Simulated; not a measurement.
# W4Zr2, a composed functional: a self-consistent calculation at fixed positions

Program: an electronic-structure code (development build), plane waves with its own PAW datasets. The cell is strained, with displaced atoms. It was generated, and needn't be a real material.

## Input

Lengths are in Å, energies in eV and positions fractional. Keys for the starting density, mixing and convergence are left out.

```yaml
crystal:
  lattice:
    - [0.088308, 3.811578, 3.832273]
    - [3.874494, 0.04177, 3.87881]
    - [3.853902, 3.837524, 0.062362]
  atoms:
    - { symbol: W, position: [0.677247, 0.592601, 0.593502], spin: 1.0 }
    - { symbol: W, position: [0.163709, 0.632051, 0.586116], spin: 1.0 }
    - { symbol: W, position: [0.664843, 0.563209, 0.15984], spin: 1.0 }
    - { symbol: W, position: [0.605561, 0.150233, 0.660063], spin: 1.0 }
    - { symbol: Zr, position: [0.961256, 0.026262, 0.994075] }
    - { symbol: Zr, position: [0.256915, 0.276603, 0.182723] }
kpoints:
  mp_grid: { grid: [3, 2, 3], shift: [0, 0, 0] }
magnetization:
  spin_polarized: true
scf:
  occupations: { method: fermi_dirac }
hamiltonian:
  pseudopotentials: { kind: paw }
  xc:
    exchange: pbe
    correlation: pbe
    exx: { coeff: 0.345, omega: 0.182 }
basis:
  ecutwfc: 420
```

## Result

The hybrid ran on the mesh above. Its free energy and density were then corrected to a 4×4×4 mesh, by adding the change that a PBE run showed between the two meshes.

- Free energy: -49915.5742 eV per cell, -8319.2624 eV per atom (its zero depends on the PAW datasets)
- Valence electrons: 80
- k-points at the start of the run: 10
- Spin: collinear
- Total spin moment of the cell: about 0.3 μB

Electrons near each atom are the smooth valence density's integral over a sphere (radii in Å: W 1.40, Zr 1.40). The spheres may overlap, only waves up to 11 Å⁻¹ are summed, and the values aren't ionic charges. The spin moments are the program's own, from other spheres that don't overlap.

| Atom | Electrons | Spin moment, μB |
|---|---|---|
| W 1 | 12.75 | 0.01 |
| W 2 | 12.71 | 0.11 |
| W 3 | 12.85 | 0.01 |
| W 4 | 12.87 | 0.02 |
| Zr 5 | 9.98 | 0.01 |
| Zr 6 | 10.10 | 0.04 |

Long-wave Fourier components of the smooth valence density, as its integral over the cell times exp(-iG·r), in electrons:

| h k l | d, Å | Re | Im |
|---|---|---|---|
| 1 1 1 | 4.480 | -11.0 | -1.74 |
| 0 1 0 | 4.415 | -12.1 | -0.89 |
| 0 0 1 | 4.384 | -5.43 | 3.59 |
| 1 0 0 | 4.344 | -4.70 | 9.09 |
| 1 1 0 | 3.823 | 3.25 | 1.95 |
| 0 1 1 | 3.818 | 7.58 | -2.70 |
| 1 0 1 | 3.803 | 2.33 | -1.59 |
| 1 2 1 | 2.741 | 11.0 | 2.28 |
| 1 1 2 | 2.719 | 8.98 | 2.42 |
| 2 1 1 | 2.701 | 9.97 | 3.11 |
| 0 1 -1 | 2.691 | 10.1 | -9.60 |
| 1 -1 0 | 2.671 | 7.86 | -4.85 |
| 1 0 -1 | 2.664 | 8.93 | 0.78 |
| 1 2 2 | 2.332 | 11.2 | -10.6 |

This state isn't known to be the ground state.
